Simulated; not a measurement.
# CH4, PBE: a self-consistent calculation at fixed positions

Program: an electronic-structure code (development build), plane waves with its own PAW datasets. The system is an isolated atom, molecule or cluster in a periodic box.

## Input

Lengths are in Å, energies in eV and positions fractional. Keys for the starting density, mixing and convergence are left out.

```yaml
crystal:
  lattice:
    - [10.650858, 0.0, 0.0]
    - [0.0, 10.910299, 0.0]
    - [0.0, 0.0, 10.880072]
  atoms:
    - { symbol: C, position: [0.535513112, 0.522694281, 0.495426119] }
    - { symbol: H, position: [0.564481707, 0.423063293, 0.462521494] }
    - { symbol: H, position: [0.555113145, 0.576936707, 0.424238664] }
    - { symbol: H, position: [0.566631425, 0.538748318, 0.575761336] }
    - { symbol: H, position: [0.433368575, 0.533457052, 0.497820068] }
kpoints:
  mp_grid: { grid: [1, 1, 1], shift: [0.0, 0.0, 0.0] }
magnetization:
  spin_polarized: false
scf:
  occupations: { method: fermi_dirac }
  lower_state_search: "off"
hamiltonian:
  pseudopotentials: { kind: paw }
  xc: pbe
basis:
  ecutwfc: 420
```

## Result

- Free energy: -314.8396 eV per cell, -62.9679 eV per atom (its zero depends on the PAW datasets)
- Energy extrapolated to zero smearing: -314.8396 eV per cell
- Valence electrons: 8
- k-points at the start of the run: 1
- Spin: not polarised

Electrons near each atom are the smooth valence density's integral over a sphere (radii in Å: C 1.06, H 0.66). The spheres may overlap, only waves up to 11 Å⁻¹ are summed, and the values aren't ionic charges.

| Atom | Electrons |
|---|---|
| C 1 | 4.76 |
| H 2 | 0.77 |
| H 3 | 1.00 |
| H 4 | 1.07 |
| H 5 | 0.87 |

Long-wave Fourier components of the smooth valence density, as its integral over the cell times exp(-iG·r), in electrons:

| h k l | d, Å | Re | Im |
|---|---|---|---|
| 0 1 0 | 10.910 | -7.41 | 0.97 |
| 0 0 1 | 10.880 | -7.48 | -0.34 |
| 1 0 0 | 10.651 | -7.30 | 1.56 |
| 0 1 1 | 7.704 | 6.95 | -0.60 |
| 0 1 -1 | 7.704 | 6.93 | -1.16 |
| 1 1 0 | 7.621 | 6.65 | -2.31 |
| 1 -1 0 | 7.621 | 6.89 | -0.52 |
| 1 0 1 | 7.611 | 6.91 | -1.10 |
| 1 0 -1 | 7.611 | 6.76 | -1.74 |
| 1 1 1 | 6.242 | -6.32 | 1.84 |
| 1 1 -1 | 6.242 | -6.17 | 2.38 |
| 1 -1 1 | 6.242 | -6.49 | 0.23 |
| 1 -1 -1 | 6.242 | -6.40 | 0.73 |
| 0 2 0 | 5.455 | 5.88 | -1.71 |

This state isn't known to be the ground state.
